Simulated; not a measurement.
# Na3SO4F, PBE: a self-consistent calculation at fixed positions

Program: an electronic-structure code (development build), plane waves with its own PAW datasets. The cell is a slab in vacuum. It was generated, and needn't be a real material.

## Input

Lengths are in Å, energies in eV and positions fractional. Keys for the starting density, mixing and convergence are left out.

```yaml
crystal:
  lattice:
    - [4.739599, 0.0, 0.0]
    - [-0.191951, -4.590011, 0.0]
    - [0.0, 0.0, 18.40471165]
  atoms:
    - { symbol: Na, position: [0.50106, 0.484684, 0.41693612] }
    - { symbol: Na, position: [0.475326, 0.995037, 0.54187949] }
    - { symbol: Na, position: [0.966261, 0.481678, 0.54156705] }
    - { symbol: S, position: [0.490747, 0.456698, 0.54061473] }
    - { symbol: O, position: [0.305991, 0.291644, 0.48963819] }
    - { symbol: O, position: [0.646387, 0.643368, 0.49944235] }
    - { symbol: O, position: [0.631558, 0.294942, 0.58727575] }
    - { symbol: O, position: [0.29143, 0.628463, 0.5848679] }
    - { symbol: F, position: [0.002732, 0.019247, 0.41272425] }
kpoints:
  mp_grid: { grid: [4, 4, 1], shift: [0.5, 0.0, 0.0] }
magnetization:
  spin_polarized: false
scf:
  occupations: { method: fermi_dirac }
hamiltonian:
  pseudopotentials: { kind: paw }
  xc: pbe
basis:
  ecutwfc: 420
```

## Result

- Free energy: -8432.5765 eV per cell, -936.9529 eV per atom (its zero depends on the PAW datasets)
- Energy extrapolated to zero smearing: -8432.5765 eV per cell
- Valence electrons: 64
- k-points at the start of the run: 8
- Spin: not polarised

Electrons near each atom are the smooth valence density's integral over a sphere (radii in Å: Na 1.40, S 1.32, O 0.95, F 0.96). The spheres may overlap, only waves up to 11 Å⁻¹ are summed, and the values aren't ionic charges.

| Atom | Electrons |
|---|---|
| Na 1 | 9.36 |
| Na 2 | 10.20 |
| Na 3 | 9.80 |
| S 4 | 12.14 |
| O 5 | 6.10 |
| O 6 | 6.32 |
| O 7 | 6.29 |
| O 8 | 6.04 |
| F 9 | 6.62 |

Long-wave Fourier components of the smooth valence density, as its integral over the cell times exp(-iG·r), in electrons:

| h k l | d, Å | Re | Im |
|---|---|---|---|
| 0 0 1 | 18.405 | -58.6 | 3.69 |
| 0 0 2 | 9.202 | 44.1 | -7.06 |
| 0 0 3 | 6.135 | -25.0 | 9.87 |
| 1 0 0 | 4.736 | -15.2 | -2.03 |
| 0 0 4 | 4.601 | 6.67 | -12.0 |
| 0 1 0 | 4.590 | -14.6 | -5.43 |
| 1 0 1 | 4.586 | 14.4 | -1.45 |
| 1 0 -1 | 4.586 | 13.9 | 5.11 |
| 0 1 1 | 4.454 | 13.6 | 1.64 |
| 0 1 -1 | 4.454 | 13.6 | 8.13 |
| 1 0 2 | 4.211 | -11.6 | 4.08 |
| 1 0 -2 | 4.211 | -11.0 | -6.68 |
| 0 1 2 | 4.107 | -10.7 | 1.90 |
| 0 1 -2 | 4.107 | -10.8 | -8.77 |

This state isn't known to be the ground state.
